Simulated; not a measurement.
# Si2, PBE0: a self-consistent calculation at fixed positions

Program: an electronic-structure code (development build), plane waves with its own PAW datasets. The system is an isolated atom, molecule or cluster in a periodic box.

## Input

Lengths are in Å, energies in eV and positions fractional. Keys for the starting density, mixing and convergence are left out.

```yaml
crystal:
  lattice:
    - [12.412008, 0.0, 0.0]
    - [0.0, 12.412008, 0.0]
    - [0.0, 0.0, 12.412008]
  atoms:
    - { symbol: Si, position: [0.5, 0.5, 0.419441478], spin: 2.0 }
    - { symbol: Si, position: [0.5, 0.5, 0.580558522], spin: 0.0 }
kpoints:
  mp_grid: { grid: [1, 1, 1], shift: [0, 0, 0] }
magnetization:
  spin_polarized: true
scf:
  occupations: { method: fermi_dirac }
hamiltonian:
  pseudopotentials: { kind: paw }
  xc: pbe0
basis:
  ecutwfc: 420
```

## Result

- Free energy: -1266.7629 eV per cell, -633.3815 eV per atom (its zero depends on the PAW datasets)
- Energy extrapolated to zero smearing: -1266.7629 eV per cell
- Valence electrons: 8
- k-points at the start of the run: 1
- Spin: collinear
- Total spin moment of the cell: about 2.0 μB

Electrons near each atom are the smooth valence density's integral over a sphere (radii in Å: Si 1.40). The spheres may overlap, only waves up to 11 Å⁻¹ are summed, and the values aren't ionic charges. The spin moments are the program's own, from other spheres that don't overlap.

| Atom | Electrons | Spin moment, μB |
|---|---|---|
| Si 1 | 3.12 | 0.22 |
| Si 2 | 3.12 | 0.22 |

Long-wave Fourier components of the smooth valence density, as its integral over the cell times exp(-iG·r), in electrons:

| h k l | d, Å | Re | Im |
|---|---|---|---|
| 0 0 1 | 12.412 | -6.51 | 0.00 |
| 0 1 0 | 12.412 | -7.42 | 0.00 |
| 1 0 0 | 12.412 | -7.33 | 0.00 |
| 0 1 1 | 8.777 | 6.05 | 0.00 |
| 0 1 -1 | 8.777 | 6.05 | 0.00 |
| 1 0 1 | 8.777 | 5.97 | 0.00 |
| 1 0 -1 | 8.777 | 5.97 | 0.00 |
| 1 1 0 | 8.777 | 6.85 | 0.00 |
| 1 -1 0 | 8.777 | 6.76 | 0.00 |
| 1 1 1 | 7.166 | -5.58 | 0.00 |
| 1 1 -1 | 7.166 | -5.58 | 0.00 |
| 1 -1 1 | 7.166 | -5.51 | 0.00 |
| 1 -1 -1 | 7.166 | -5.51 | 0.00 |
| 0 0 2 | 6.206 | 3.28 | 0.00 |

This state isn't known to be the ground state.
